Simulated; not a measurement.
# NbF3Li, r2SCAN: a self-consistent calculation at fixed positions

Program: an electronic-structure code (development build), plane waves with its own PAW datasets. The cell is a crystal's, with a point defect. It was generated, and needn't be a real material.

## Input

Lengths are in Å, energies in eV and positions fractional. Keys for the starting density, mixing and convergence are left out.

```yaml
crystal:
  lattice:
    - [4.139338, 0.01155, 0.030912]
    - [0.01155, 4.354844, -0.024692]
    - [0.030912, -0.024692, 4.319971]
  atoms:
    - { symbol: Nb, position: [0.012677, 0.018946, 0.978149] }
    - { symbol: F, position: [0.506163, 0.937044, 0.974787] }
    - { symbol: F, position: [0.950689, 0.487738, 0.02033] }
    - { symbol: F, position: [0.033098, 0.996807, 0.564085] }
    - { symbol: Li, position: [0.589338, 0.496374, 0.556314] }
kpoints:
  mp_grid: { grid: [4, 4, 4], shift: [0.5, 0.0, 0.0] }
magnetization:
  spin_polarized: false
scf:
  occupations: { method: gaussian, width: 0.0493 }
  lower_state_search: "off"
hamiltonian:
  pseudopotentials: { kind: paw }
  xc: r2scan
basis:
  ecutwfc: 500
```

## Result

- Free energy: -7198.1288 eV per cell, -1439.6258 eV per atom (its zero depends on the PAW datasets)
- Energy extrapolated to zero smearing: -7198.1236 eV per cell
- Valence electrons: 37
- k-points at the start of the run: 32
- Spin: not polarised

Electrons near each atom are the smooth valence density's integral over a sphere (radii in Å: Nb 1.40, F 0.96, Li 1.40). The spheres may overlap, only waves up to 11 Å⁻¹ are summed, and the values aren't ionic charges.

| Atom | Electrons |
|---|---|
| Nb 1 | 11.82 |
| F 2 | 6.77 |
| F 3 | 6.74 |
| F 4 | 6.84 |
| Li 5 | 2.23 |

Long-wave Fourier components of the smooth valence density, as its integral over the cell times exp(-iG·r), in electrons:

| h k l | d, Å | Re | Im |
|---|---|---|---|
| 0 1 0 | 4.355 | 12.8 | 0.87 |
| 0 0 1 | 4.319 | 13.8 | 4.57 |
| 1 0 0 | 4.139 | 12.8 | 1.21 |
| 0 1 -1 | 3.084 | 3.30 | -3.26 |
| 0 1 1 | 3.049 | 2.64 | 4.82 |
| 1 0 1 | 3.011 | 3.25 | 2.50 |
| 1 1 0 | 3.008 | 3.27 | -7.25 |
| 1 -1 0 | 2.992 | 3.28 | -0.90 |
| 1 0 -1 | 2.967 | 2.61 | 0.48 |
| 1 -1 1 | 2.481 | -9.05 | 6.00 |
| 1 1 1 | 2.472 | -8.54 | 0.02 |
| 1 1 -1 | 2.466 | -10.2 | -5.91 |
| 1 -1 -1 | 2.438 | -9.41 | -0.01 |
| 0 2 0 | 2.177 | 17.6 | 2.99 |

This state isn't known to be the ground state.
